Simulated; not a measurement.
# KSr2H6, r2SCAN: a self-consistent calculation at fixed positions

Program: an electronic-structure code (development build), plane waves with its own PAW datasets. The cell is a known structure type with other elements put in, at an estimated volume. It was generated, and needn't be a real material.

## Input

Lengths are in Å, energies in eV and positions fractional. Keys for the starting density, mixing and convergence are left out.

```yaml
crystal:
  lattice:
    - [0.0, 4.002271, 4.002271]
    - [4.002271, 0.0, 4.002271]
    - [4.002271, 4.002271, 0.0]
  atoms:
    - { symbol: K, position: [0.0, 0.0, 0.0] }
    - { symbol: Sr, position: [0.25, 0.25, 0.25] }
    - { symbol: Sr, position: [0.75, 0.75, 0.75] }
    - { symbol: H, position: [0.777, 0.223, 0.223] }
    - { symbol: H, position: [0.223, 0.777, 0.223] }
    - { symbol: H, position: [0.223, 0.777, 0.777] }
    - { symbol: H, position: [0.777, 0.223, 0.777] }
    - { symbol: H, position: [0.223, 0.223, 0.777] }
    - { symbol: H, position: [0.777, 0.777, 0.223] }
kpoints:
  mp_grid: { grid: [4, 4, 4], shift: [0.0, 0.0, 0.0] }
magnetization:
  spin_polarized: false
scf:
  occupations: { method: fermi_dirac, width: 0.0627 }
  lower_state_search: "off"
hamiltonian:
  pseudopotentials: { kind: paw }
  xc: r2scan
basis:
  ecutwfc: 500
```

## Result

- Free energy: -8742.6902 eV per cell, -971.4100 eV per atom (its zero depends on the PAW datasets)
- Energy extrapolated to zero smearing: -8742.6581 eV per cell
- Valence electrons: 35
- k-points at the start of the run: 8
- Spin: not polarised

Electrons near each atom are the smooth valence density's integral over a sphere (radii in Å: K 1.40, Sr 1.40, H 0.66). The spheres may overlap, only waves up to 11 Å⁻¹ are summed, and the values aren't ionic charges.

| Atom | Electrons |
|---|---|
| K 1 | 8.72 |
| Sr 2 | 7.95 |
| Sr 3 | 7.95 |
| H 4 | 0.65 |
| H 5 | 0.65 |
| H 6 | 0.65 |
| H 7 | 0.65 |
| H 8 | 0.65 |
| H 9 | 0.65 |

Long-wave Fourier components of the smooth valence density, as its integral over the cell times exp(-iG·r), in electrons:

| h k l | d, Å | Re | Im |
|---|---|---|---|
| 0 0 1 | 4.621 | 7.56 | 0.00 |
| 0 1 0 | 4.621 | 7.56 | 0.00 |
| 1 0 0 | 4.621 | 7.56 | 0.00 |
| 1 1 1 | 4.621 | 7.56 | 0.00 |
| 0 1 1 | 4.002 | -3.78 | 0.00 |
| 1 0 1 | 4.002 | -3.78 | 0.00 |
| 1 1 0 | 4.002 | -3.78 | 0.00 |
| 0 1 -1 | 2.830 | 12.1 | 0.00 |
| 1 0 -1 | 2.830 | 12.1 | 0.00 |
| 1 1 2 | 2.830 | 12.1 | 0.00 |
| 1 -1 0 | 2.830 | 12.1 | 0.00 |
| 1 2 1 | 2.830 | 12.1 | 0.00 |
| 2 1 1 | 2.830 | 12.1 | 0.00 |
| 0 1 2 | 2.413 | 3.84 | 0.00 |

This state isn't known to be the ground state.
